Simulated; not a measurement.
# Pb6Sr4, r2SCAN: a self-consistent calculation at fixed positions

Program: an electronic-structure code (development build), plane waves with its own PAW datasets. The cell is strained, with displaced atoms. It was generated, and needn't be a real material.

## Input

Lengths are in Å, energies in eV and positions fractional. Keys for the starting density, mixing and convergence are left out.

```yaml
crystal:
  lattice:
    - [8.264612, -0.02982, -0.016663]
    - [-0.02982, 8.281339, 0.029726]
    - [-0.009724, 0.017348, 4.842007]
  atoms:
    - { symbol: Pb, position: [0.351789, 0.877545, 0.531836] }
    - { symbol: Pb, position: [0.110371, 0.346713, 0.493818] }
    - { symbol: Pb, position: [0.591477, 0.107749, 0.452319] }
    - { symbol: Pb, position: [0.909698, 0.614699, 0.599839] }
    - { symbol: Pb, position: [0.023281, 0.960982, 0.406422] }
    - { symbol: Pb, position: [0.533758, 0.501848, 0.564289] }
    - { symbol: Sr, position: [0.157788, 0.677524, 0.949989] }
    - { symbol: Sr, position: [0.324249, 0.175014, 0.992553] }
    - { symbol: Sr, position: [0.8223, 0.326129, 0.955554] }
    - { symbol: Sr, position: [0.695623, 0.835111, 0.019444] }
kpoints:
  mp_grid: { grid: [2, 2, 4], shift: [0.0, 0.5, 0.5] }
magnetization:
  spin_polarized: false
scf:
  occupations: { method: methfessel_paxton, width: 0.2274 }
  lower_state_search: "off"
hamiltonian:
  pseudopotentials: { kind: paw }
  xc: r2scan
basis:
  ecutwfc: 500
```

## Result

- Free energy: -85748.8879 eV per cell, -8574.8888 eV per atom (its zero depends on the PAW datasets)
- Energy extrapolated to zero smearing: -85748.8875 eV per cell
- Valence electrons: 124
- k-points at the start of the run: 8
- Spin: not polarised

Electrons near each atom are the smooth valence density's integral over a sphere (radii in Å: Pb 1.40, Sr 1.40). The spheres may overlap, only waves up to 11 Å⁻¹ are summed, and the values aren't ionic charges.

| Atom | Electrons |
|---|---|
| Pb 1 | 12.25 |
| Pb 2 | 12.18 |
| Pb 3 | 12.21 |
| Pb 4 | 12.32 |
| Pb 5 | 12.08 |
| Pb 6 | 11.99 |
| Sr 7 | 8.15 |
| Sr 8 | 8.05 |
| Sr 9 | 8.04 |
| Sr 10 | 8.01 |

Long-wave Fourier components of the smooth valence density, as the integral over the cell of the density times exp(-iG·r), in electrons:

| h k l | d, Å | Re | Im |
|---|---|---|---|
| 0 1 0 | 8.281 | 2.39 | 1.86 |
| 1 0 0 | 8.264 | 4.15 | -2.85 |
| 1 -1 0 | 5.871 | -9.17 | -10.9 |
| 1 1 0 | 5.829 | -8.75 | -1.30 |
| 0 0 1 | 4.842 | -31.9 | 6.70 |
| 0 1 1 | 4.193 | -6.35 | -16.4 |
| 1 0 -1 | 4.185 | 1.89 | 5.92 |
| 1 0 1 | 4.170 | 0.39 | 3.34 |
| 0 1 -1 | 4.167 | 4.40 | 15.8 |
| 0 2 0 | 4.141 | 4.72 | 4.63 |
| 2 0 0 | 4.132 | 10.7 | -6.95 |
| 1 -1 -1 | 3.750 | -5.75 | 9.29 |
| 1 1 1 | 3.729 | 1.37 | 1.11 |
| 1 -1 1 | 3.721 | 5.06 | -1.71 |

This state isn't known to be the ground state.
